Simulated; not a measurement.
# Y4N3, PBE: a self-consistent calculation at fixed positions

Program: an electronic-structure code (development build), plane waves with its own PAW datasets. The cell is a known structure type with other elements put in, then strained and with its atoms displaced. It was generated, and needn't be a real material.

## Input

Lengths are in Å, energies in eV and positions fractional. Keys for the starting density, mixing and convergence are left out.

```yaml
crystal:
  lattice:
    - [5.417358, 0.033585, 0.099804]
    - [0.033585, 5.273257, -0.045125]
    - [0.099804, -0.045125, 5.064635]
  atoms:
    - { symbol: "Y", position: [0.993108, 0.989217, 0.989839] }
    - { symbol: "Y", position: [0.000284, 0.484295, 0.477367] }
    - { symbol: "Y", position: [0.492193, 0.021118, 0.494812] }
    - { symbol: "Y", position: [0.472441, 0.510096, 0.008724] }
    - { symbol: "N", position: [0.484339, 0.008036, 0.0183] }
    - { symbol: "N", position: [0.991551, 0.460302, 0.005227] }
    - { symbol: "N", position: [0.01305, 0.986655, 0.495712] }
kpoints:
  mp_grid: { grid: [4, 4, 4], shift: [0.5, 0.0, 0.0] }
magnetization:
  spin_polarized: false
scf:
  occupations: { method: fermi_dirac }
  lower_state_search: "off"
hamiltonian:
  pseudopotentials: { kind: paw }
  xc: pbe
basis:
  ecutwfc: 420
```

## Result

- Free energy: -16554.5064 eV per cell, -2364.9295 eV per atom (its zero depends on the PAW datasets)
- Energy extrapolated to zero smearing: -16554.4490 eV per cell
- Valence electrons: 59
- k-points at the start of the run: 32
- Spin: not polarised

Electrons near each atom are the smooth valence density's integral over a sphere (radii in Å: Y 1.40, N 1.02). The spheres may overlap, only waves up to 11 Å⁻¹ are summed, and the values aren't ionic charges.

| Atom | Electrons |
|---|---|
| Y 1 | 8.78 |
| Y 2 | 8.82 |
| Y 3 | 8.80 |
| Y 4 | 8.76 |
| N 5 | 4.65 |
| N 6 | 4.65 |
| N 7 | 4.64 |

Long-wave Fourier components of the smooth valence density, as its integral over the cell times exp(-iG·r), in electrons:

| h k l | d, Å | Re | Im |
|---|---|---|---|
| 1 0 0 | 5.414 | 4.72 | -2.11 |
| 0 1 0 | 5.272 | 4.61 | -1.83 |
| 0 0 1 | 5.061 | 4.47 | -2.15 |
| 1 1 0 | 3.802 | -3.87 | -0.06 |
| 1 0 1 | 3.770 | -3.95 | -0.07 |
| 1 -1 0 | 3.753 | -3.96 | 0.37 |
| 0 1 -1 | 3.684 | -3.67 | -0.25 |
| 1 0 -1 | 3.629 | -3.54 | -0.60 |
| 0 1 1 | 3.619 | -3.95 | 1.75 |
| 1 -1 1 | 3.073 | 10.6 | 3.76 |
| 1 1 1 | 3.061 | 10.6 | 1.43 |
| 1 1 -1 | 3.020 | 10.6 | -1.40 |
| 1 -1 -1 | 2.959 | 9.99 | 0.87 |
| 2 0 0 | 2.707 | 27.7 | 2.84 |

This state isn't known to be the ground state.
